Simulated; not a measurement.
# Gd2O4Rb2, r2SCAN: a self-consistent calculation at fixed positions

Program: an electronic-structure code (development build), plane waves with its own PAW datasets. The cell is a slab in vacuum. It was generated, and needn't be a real material.

## Input

Lengths are in Å, energies in eV and positions fractional. Keys for the starting density, mixing and convergence are left out.

```yaml
crystal:
  lattice:
    - [3.578166, 0.0, 0.0]
    - [1.791808, 6.664296, 0.0]
    - [0.0, 0.0, 22.23704185]
  atoms:
    - { symbol: Gd, position: [0.405502, 0.5046, 0.38224509], spin: 7.0 }
    - { symbol: Gd, position: [0.974324, 0.436505, 0.51844543], spin: -7.0 }
    - { symbol: O, position: [0.405474, 0.588379, 0.48006333] }
    - { symbol: O, position: [0.936737, 0.512929, 0.61775491] }
    - { symbol: O, position: [0.9984, 0.305888, 0.42154236] }
    - { symbol: O, position: [0.535396, 0.258796, 0.55303453] }
    - { symbol: Rb, position: [0.736779, 0.951653, 0.45117377] }
    - { symbol: Rb, position: [0.224689, 0.886131, 0.58774001] }
kpoints:
  mp_grid: { grid: [5, 3, 1], shift: [0.5, 0.5, 0.0] }
magnetization:
  spin_polarized: true
scf:
  occupations: { method: gaussian, width: 0.0355 }
hamiltonian:
  pseudopotentials: { kind: paw }
  xc: r2scan
efield:
  axis: 3
  dipole_correction: true
  amplitude: -0.22
basis:
  ecutwfc: 500
```

## Result

- Free energy: -27526.9391 eV per cell, -3440.8674 eV per atom (its zero depends on the PAW datasets)
- Energy extrapolated to zero smearing: -27526.9391 eV per cell
- Valence electrons: 78
- k-points at the start of the run: 8
- Spin: collinear
- Total spin moment of the cell: about 2.0 μB

Electrons near each atom are the smooth valence density's integral over a sphere (radii in Å: Gd 1.40, O 0.95, Rb 1.40). The spheres may overlap, only waves up to 11 Å⁻¹ are summed, and the values aren't ionic charges. The spin moments are the program's own, from other spheres that don't overlap.

| Atom | Electrons | Spin moment, μB |
|---|---|---|
| Gd 1 | 15.66 | 6.93 |
| Gd 2 | 15.98 | -6.80 |
| O 3 | 5.73 | -0.02 |
| O 4 | 5.38 | 0.86 |
| O 5 | 5.63 | -0.01 |
| O 6 | 5.60 | 0.15 |
| Rb 7 | 7.49 | 0.01 |
| Rb 8 | 7.46 | 0.00 |

Long-wave Fourier components of the smooth valence density, as the integral over the cell of the density times exp(-iG·r), in electrons:

| h k l | d, Å | Re | Im |
|---|---|---|---|
| 0 0 1 | 22.237 | -68.0 | -5.41 |
| 0 0 2 | 11.118 | 43.0 | 7.11 |
| 0 0 3 | 7.412 | -15.1 | -4.12 |
| 0 1 0 | 6.664 | -30.6 | -6.49 |
| 0 1 1 | 6.384 | 24.3 | 13.5 |
| 0 1 -1 | 6.384 | 26.8 | -0.30 |
| 0 1 2 | 5.716 | -12.0 | -16.0 |
| 0 1 -2 | 5.716 | -15.1 | 2.84 |
| 0 0 4 | 5.559 | -4.46 | -1.56 |
| 0 1 3 | 4.956 | 1.54 | 11.6 |
| 0 1 -3 | 4.956 | 2.01 | -0.12 |
| 0 0 5 | 4.447 | 10.4 | 6.72 |
| 0 1 4 | 4.269 | 0.45 | -1.97 |
| 0 1 -4 | 4.269 | 5.90 | -5.72 |

This state isn't known to be the ground state.
